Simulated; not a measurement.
# Cs3GaF5, a composed functional: a self-consistent calculation at fixed positions

Program: an electronic-structure code (development build), plane waves with its own PAW datasets. The cell is a crystal's, with a point defect. It was generated, and needn't be a real material.

## Input

Lengths are in Å, energies in eV and positions fractional. Keys for the starting density, mixing and convergence are left out.

```yaml
crystal:
  lattice:
    - [0.045988, 4.775491, 4.760445]
    - [4.658215, 0.070967, 4.735466]
    - [4.690234, 4.78253, 0.038949]
  atoms:
    - { symbol: Cs, position: [0.781462, 0.747261, 0.709766] }
    - { symbol: Cs, position: [0.270484, 0.274601, 0.249116] }
    - { symbol: Cs, position: [0.96179, 0.054495, 0.020235] }
    - { symbol: Ga, position: [0.477201, 0.513636, 0.498866] }
    - { symbol: F, position: [0.310607, 0.676034, 0.715472] }
    - { symbol: F, position: [0.703949, 0.292288, 0.297933] }
    - { symbol: F, position: [0.284159, 0.710762, 0.267799] }
    - { symbol: F, position: [0.706145, 0.694291, 0.293624] }
    - { symbol: F, position: [0.288824, 0.271794, 0.73152] }
kpoints:
  mp_grid: { grid: [2, 2, 2], shift: [0, 0, 0] }
magnetization:
  spin_polarized: false
scf:
  occupations: { method: fermi_dirac }
hamiltonian:
  pseudopotentials: { kind: paw }
  xc:
    exchange: pbe
    correlation: pbe
    exx: { coeff: 0.382, omega: 0.101 }
basis:
  ecutwfc: 420
```

## Result

The hybrid ran on the mesh above. Its free energy and density were then corrected to a 4×4×4 mesh, by adding the change that a PBE run showed between the two meshes.

- Free energy: -24866.4897 eV per cell, -2762.9433 eV per atom (its zero depends on the PAW datasets)
- Valence electrons: 75
- k-points at the start of the run: 8
- Spin: not polarised

Electrons near each atom are the smooth valence density's integral over a sphere (radii in Å: Cs 1.40, Ga 1.40, F 0.96). The spheres may overlap, only waves up to 11 Å⁻¹ are summed, and the values aren't ionic charges.

| Atom | Electrons |
|---|---|
| Cs 1 | 6.69 |
| Cs 2 | 6.69 |
| Cs 3 | 6.78 |
| Ga 4 | 12.67 |
| F 5 | 6.79 |
| F 6 | 6.78 |
| F 7 | 6.75 |
| F 8 | 6.75 |
| F 9 | 6.75 |

Long-wave Fourier components of the smooth valence density, as its integral over the cell times exp(-iG·r), in electrons:

| h k l | d, Å | Re | Im |
|---|---|---|---|
| 1 1 1 | 5.495 | -11.3 | -9.10 |
| 0 0 1 | 5.436 | -13.2 | -7.23 |
| 1 0 0 | 5.424 | -13.8 | -6.39 |
| 0 1 0 | 5.386 | -15.8 | 4.46 |
| 1 0 1 | 4.743 | 24.8 | 2.62 |
| 1 1 0 | 4.728 | 13.7 | 2.10 |
| 0 1 1 | 4.651 | 13.9 | -3.29 |
| 2 1 1 | 3.371 | 16.1 | 0.72 |
| 1 1 2 | 3.349 | 15.6 | 0.51 |
| 0 1 -1 | 3.326 | 15.5 | -5.34 |
| 1 2 1 | 3.320 | 6.02 | -4.86 |
| 1 0 -1 | 3.311 | 5.14 | -1.07 |
| 1 -1 0 | 3.293 | 16.6 | 6.15 |
| 2 1 2 | 2.879 | -11.3 | 3.34 |

This state isn't known to be the ground state.
